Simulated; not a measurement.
# Cs2Zr2Cu2Se6, r2SCAN: a self-consistent calculation at fixed positions

Program: an electronic-structure code (development build), plane waves with its own PAW datasets. The cell matches entry 4320319 of the Crystallography Open Database, at 0.997 times its volume per atom.

## Input

Lengths are in Å, energies in eV and positions fractional. Keys for the starting density, mixing and convergence are left out.

```yaml
crystal:
  lattice:
    - [3.898572, 0.0, 0.0]
    - [1.949286, -7.911514, 0.0]
    - [0.0, 0.0, -10.203411]
  atoms:
    - { symbol: Cs, position: [0.74457, 0.51086, 0.75] }
    - { symbol: Cs, position: [0.25543, 0.48914, 0.25] }
    - { symbol: Zr, position: [0.0, 0.0, 0.0] }
    - { symbol: Zr, position: [0.0, 0.0, 0.5] }
    - { symbol: Cu, position: [0.46521, 0.06958, 0.75] }
    - { symbol: Cu, position: [0.53479, 0.93042, 0.25] }
    - { symbol: Se, position: [0.38538, 0.22924, 0.9511] }
    - { symbol: Se, position: [0.61462, 0.77076, 0.4511] }
    - { symbol: Se, position: [0.61462, 0.77076, 0.0489] }
    - { symbol: Se, position: [0.38538, 0.22924, 0.5489] }
    - { symbol: Se, position: [0.05833, 0.88334, 0.75] }
    - { symbol: Se, position: [0.94167, 0.11666, 0.25] }
kpoints:
  mp_grid: { grid: [5, 3, 2], shift: [0.5, 0.0, 0.5] }
magnetization:
  spin_polarized: false
scf:
  occupations: { method: fermi_dirac }
  lower_state_search: "off"
hamiltonian:
  pseudopotentials: { kind: paw }
  xc: r2scan
basis:
  ecutwfc: 500
```

## Result

- Free energy: -65909.2646 eV per cell, -5492.4387 eV per atom (its zero depends on the PAW datasets)
- Energy extrapolated to zero smearing: -65909.2633 eV per cell
- Valence electrons: 176
- k-points at the start of the run: 8
- Spin: not polarised

Electrons near each atom are the smooth valence density's integral over a sphere (radii in Å: Cs 1.40, Zr 1.40, Cu 1.40, Se 1.40). The spheres may overlap, only waves up to 11 Å⁻¹ are summed, and the values aren't ionic charges.

| Atom | Electrons |
|---|---|
| Cs 1 | 6.71 |
| Cs 2 | 6.71 |
| Zr 3 | 9.90 |
| Zr 4 | 9.90 |
| Cu 5 | 18.69 |
| Cu 6 | 18.69 |
| Se 7 | 15.19 |
| Se 8 | 15.19 |
| Se 9 | 15.19 |
| Se 10 | 15.19 |
| Se 11 | 15.26 |
| Se 12 | 15.26 |

Long-wave Fourier components of the smooth valence density, as its integral over the cell times exp(-iG·r), in electrons:

| h k l | d, Å | Re | Im |
|---|---|---|---|
| 0 1 0 | 7.912 | 69.3 | 0.00 |
| 0 1 1 | 6.252 | 12.1 | 0.00 |
| 0 1 -1 | 6.252 | -12.1 | 0.00 |
| 0 0 2 | 5.102 | -10.6 | 0.00 |
| 0 1 2 | 4.288 | -17.8 | 0.00 |
| 0 1 -2 | 4.288 | -17.8 | 0.00 |
| 0 2 0 | 3.956 | -1.70 | 0.00 |
| 1 0 0 | 3.785 | -31.0 | 0.00 |
| 1 1 0 | 3.785 | -31.0 | 0.00 |
| 0 2 1 | 3.688 | 4.69 | 0.00 |
| 0 2 -1 | 3.688 | -4.69 | 0.00 |
| 1 0 1 | 3.549 | 17.1 | 0.00 |
| 1 0 -1 | 3.549 | -17.1 | 0.00 |
| 1 1 1 | 3.549 | -17.1 | 0.00 |

This state isn't known to be the ground state.
